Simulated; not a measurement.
# K2H2F4, r2SCAN: a self-consistent calculation at fixed positions

Program: an electronic-structure code (development build), plane waves with its own PAW datasets. The cell is strained, with displaced atoms. It was generated, and needn't be a real material.

## Input

Lengths are in Å, energies in eV and positions fractional. Keys for the starting density, mixing and convergence are left out.

```yaml
crystal:
  lattice:
    - [-2.667963, 2.736868, 3.309271]
    - [2.703917, -2.741824, 3.343333]
    - [2.753486, 2.827347, -3.313397]
  atoms:
    - { symbol: K, position: [0.250692, 0.249848, 0.997802] }
    - { symbol: K, position: [0.746678, 0.745601, 0.999184] }
    - { symbol: H, position: [0.489568, 0.995843, 0.488457] }
    - { symbol: H, position: [0.001158, 0.505364, 0.507156] }
    - { symbol: F, position: [0.648567, 0.146022, 0.78346] }
    - { symbol: F, position: [0.131817, 0.352835, 0.495398] }
    - { symbol: F, position: [0.362535, 0.856247, 0.222625] }
    - { symbol: F, position: [0.854833, 0.632187, 0.489796] }
kpoints:
  mp_grid: { grid: [4, 4, 5], shift: [0.5, 0.5, 0.0] }
magnetization:
  spin_polarized: false
scf:
  occupations: { method: gaussian, width: 0.0568 }
  lower_state_search: "off"
hamiltonian:
  pseudopotentials: { kind: paw }
  xc: r2scan
basis:
  ecutwfc: 500
```

## Result

- Free energy: -6363.4398 eV per cell, -795.4300 eV per atom (its zero depends on the PAW datasets)
- Energy extrapolated to zero smearing: -6363.4398 eV per cell
- Valence electrons: 48
- k-points at the start of the run: 40
- Spin: not polarised

Electrons near each atom are the smooth valence density's integral over a sphere (radii in Å: K 1.40, H 0.66, F 0.96). The spheres may overlap, only waves up to 11 Å⁻¹ are summed, and the values aren't ionic charges.

| Atom | Electrons |
|---|---|
| K 1 | 7.86 |
| K 2 | 7.86 |
| H 3 | 1.03 |
| H 4 | 1.16 |
| F 5 | 6.80 |
| F 6 | 6.84 |
| F 7 | 6.84 |
| F 8 | 6.85 |

Long-wave Fourier components of the smooth valence density, as its integral over the cell times exp(-iG·r), in electrons:

| h k l | d, Å | Re | Im |
|---|---|---|---|
| 0 1 -1 | 4.271 | -0.65 | -0.08 |
| 1 0 0 | 4.263 | 0.12 | 0.60 |
| 0 1 0 | 4.241 | -0.49 | -0.45 |
| 1 0 -1 | 4.196 | -0.33 | -0.08 |
| 0 0 1 | 3.957 | 1.22 | -0.49 |
| 1 -1 0 | 3.836 | 0.96 | 0.23 |
| 1 1 -1 | 3.326 | 13.3 | 0.10 |
| 1 -1 1 | 2.781 | 6.31 | 0.06 |
| 1 -1 -1 | 2.728 | 6.28 | -0.03 |
| 1 1 0 | 2.554 | -17.0 | -1.19 |
| 1 1 -2 | 2.538 | -17.8 | 0.00 |
| 0 2 -1 | 2.524 | -17.1 | -0.10 |
| 2 0 -1 | 2.502 | -17.5 | 0.46 |
| 1 0 1 | 2.351 | -14.4 | -0.01 |

This state isn't known to be the ground state.
